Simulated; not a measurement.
# Sn2Zr2S2, PBEsol: a self-consistent calculation at fixed positions

Program: an electronic-structure code (development build), plane waves with its own PAW datasets. The cell is a known structure type with other elements put in, then strained and with its atoms displaced. It was generated, and needn't be a real material.

## Input

Lengths are in Å, energies in eV and positions fractional. Keys for the starting density, mixing and convergence are left out.

```yaml
crystal:
  lattice:
    - [3.816618, 0.044694, -0.035126]
    - [0.044694, 3.747749, 0.061449]
    - [-0.077841, 0.136175, 8.359263]
  atoms:
    - { symbol: Sn, position: [0.994437, 0.012462, 0.976781] }
    - { symbol: Sn, position: [0.555553, 0.514057, 0.990345] }
    - { symbol: Zr, position: [0.030603, 0.501091, 0.232093] }
    - { symbol: Zr, position: [0.543003, 0.014221, 0.727449] }
    - { symbol: S, position: [0.99291, 0.518357, 0.601778] }
    - { symbol: S, position: [0.539114, 0.053993, 0.353386] }
kpoints:
  mp_grid: { grid: [5, 5, 2], shift: [0.0, 0.0, 0.5] }
magnetization:
  spin_polarized: false
scf:
  occupations: { method: fermi_dirac }
  lower_state_search: "off"
hamiltonian:
  pseudopotentials: { kind: paw }
  xc: pbesol
basis:
  ecutwfc: 420
```

## Result

- Free energy: -21930.2012 eV per cell, -3655.0335 eV per atom (its zero depends on the PAW datasets)
- Energy extrapolated to zero smearing: -21930.1775 eV per cell
- Valence electrons: 64
- k-points at the start of the run: 25
- Spin: not polarised

Electrons near each atom are the smooth valence density's integral over a sphere (radii in Å: Sn 1.40, Zr 1.40, S 1.32). The spheres may overlap, only waves up to 11 Å⁻¹ are summed, and the values aren't ionic charges.

| Atom | Electrons |
|---|---|
| Sn 1 | 12.93 |
| Sn 2 | 12.93 |
| Zr 3 | 10.08 |
| Zr 4 | 10.02 |
| S 5 | 5.23 |
| S 6 | 5.24 |

Long-wave Fourier components of the smooth valence density, as its integral over the cell times exp(-iG·r), in electrons:

| h k l | d, Å | Re | Im |
|---|---|---|---|
| 0 0 1 | 8.355 | 17.7 | 1.53 |
| 0 0 2 | 4.177 | 4.68 | 0.21 |
| 1 0 0 | 3.815 | 0.85 | 5.34 |
| 0 1 0 | 3.745 | -0.22 | -1.31 |
| 1 0 -1 | 3.496 | 4.33 | 10.5 |
| 0 1 1 | 3.461 | -1.48 | 10.5 |
| 1 0 1 | 3.446 | -1.36 | -5.46 |
| 0 1 -1 | 3.376 | -0.66 | -9.22 |
| 1 0 -2 | 2.844 | 2.04 | 5.41 |
| 0 1 2 | 2.836 | -0.46 | 6.39 |
| 1 0 2 | 2.791 | 0.62 | -0.54 |
| 0 0 3 | 2.785 | 17.4 | 5.96 |
| 0 1 -2 | 2.744 | -2.32 | -4.39 |
| 1 1 0 | 2.706 | 0.37 | 0.69 |

This state isn't known to be the ground state.
